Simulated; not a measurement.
# Ni2O4Ag4, r2SCAN: a self-consistent calculation at fixed positions

Program: an electronic-structure code (development build), plane waves with its own PAW datasets. The cell matches entry 1509682 of the Crystallography Open Database, at 1.045 times its volume per atom.

## Input

Lengths are in Å, energies in eV and positions fractional. Keys for the starting density, mixing and convergence are left out.

```yaml
crystal:
  lattice:
    - [5.12285439, 0.0, 0.0]
    - [0.0, 2.95765494, 0.0]
    - [1.70762489, 0.0, -8.14833987]
  atoms:
    - { symbol: Ni, position: [0.0, 0.0, 0.0], spin: 2.0 }
    - { symbol: Ni, position: [0.5, 0.5, 0.0], spin: -2.0 }
    - { symbol: O, position: [0.3894, 0.0, 0.8733] }
    - { symbol: O, position: [0.8894, 0.5, 0.8733] }
    - { symbol: O, position: [0.1106, 0.5, 0.1267] }
    - { symbol: O, position: [0.6106, 0.0, 0.1267] }
    - { symbol: Ag, position: [0.2911, 0.5, 0.64113] }
    - { symbol: Ag, position: [0.7911, 0.0, 0.64113] }
    - { symbol: Ag, position: [0.2089, 0.0, 0.35887] }
    - { symbol: Ag, position: [0.7089, 0.5, 0.35887] }
kpoints:
  mp_grid: { grid: [4, 6, 3], shift: [0.5, 0.5, 0.0] }
magnetization:
  spin_polarized: true
scf:
  occupations: { method: methfessel_paxton, width: 0.0662 }
hamiltonian:
  pseudopotentials: { kind: paw }
  xc: r2scan
basis:
  ecutwfc: 500
```

## Result

- Free energy: -44376.2161 eV per cell, -4437.6216 eV per atom (its zero depends on the PAW datasets)
- Energy extrapolated to zero smearing: -44376.2163 eV per cell
- Valence electrons: 136
- k-points at the start of the run: 18
- Spin: collinear
- Total spin moment of the cell: about 0.0 μB

Electrons near each atom are the smooth valence density's integral over a sphere (radii in Å: Ni 1.38, O 0.95, Ag 1.40). The spheres may overlap, only waves up to 11 Å⁻¹ are summed, and the values aren't ionic charges. The spin moments are the program's own, from other spheres that don't overlap.

| Atom | Electrons | Spin moment, μB |
|---|---|---|
| Ni 1 | 18.11 | 1.05 |
| Ni 2 | 18.11 | -1.05 |
| O 3 | 5.63 | 0.08 |
| O 4 | 5.63 | -0.08 |
| O 5 | 5.63 | -0.08 |
| O 6 | 5.63 | 0.08 |
| Ag 7 | 18.00 | 0.01 |
| Ag 8 | 18.00 | -0.01 |
| Ag 9 | 18.00 | -0.01 |
| Ag 10 | 18.00 | 0.01 |

Long-wave Fourier components of the smooth valence density, as the integral over the cell of the density times exp(-iG·r), in electrons:

| h k l | d, Å | Re | Im |
|---|---|---|---|
| 0 0 1 | 8.148 | 5.37 | 0.00 |
| 0 0 2 | 4.074 | 17.9 | 0.00 |
| 0 0 3 | 2.716 | 54.7 | 0.00 |
| 2 0 1 | 2.547 | 23.0 | 0.00 |
| 1 1 0 | 2.547 | 23.9 | 0.00 |
| 1 -1 0 | 2.547 | 23.9 | 0.00 |
| 2 0 0 | 2.507 | -10.6 | 0.00 |
| 1 1 1 | 2.507 | -16.4 | 0.00 |
| 1 -1 1 | 2.507 | -16.4 | 0.00 |
| 2 0 2 | 2.362 | 36.1 | 0.00 |
| 1 1 -1 | 2.362 | 33.1 | 0.00 |
| 1 -1 -1 | 2.362 | 33.1 | 0.00 |
| 2 0 -1 | 2.269 | 71.2 | 0.00 |
| 1 1 2 | 2.269 | 67.5 | 0.00 |

This state isn't known to be the ground state.
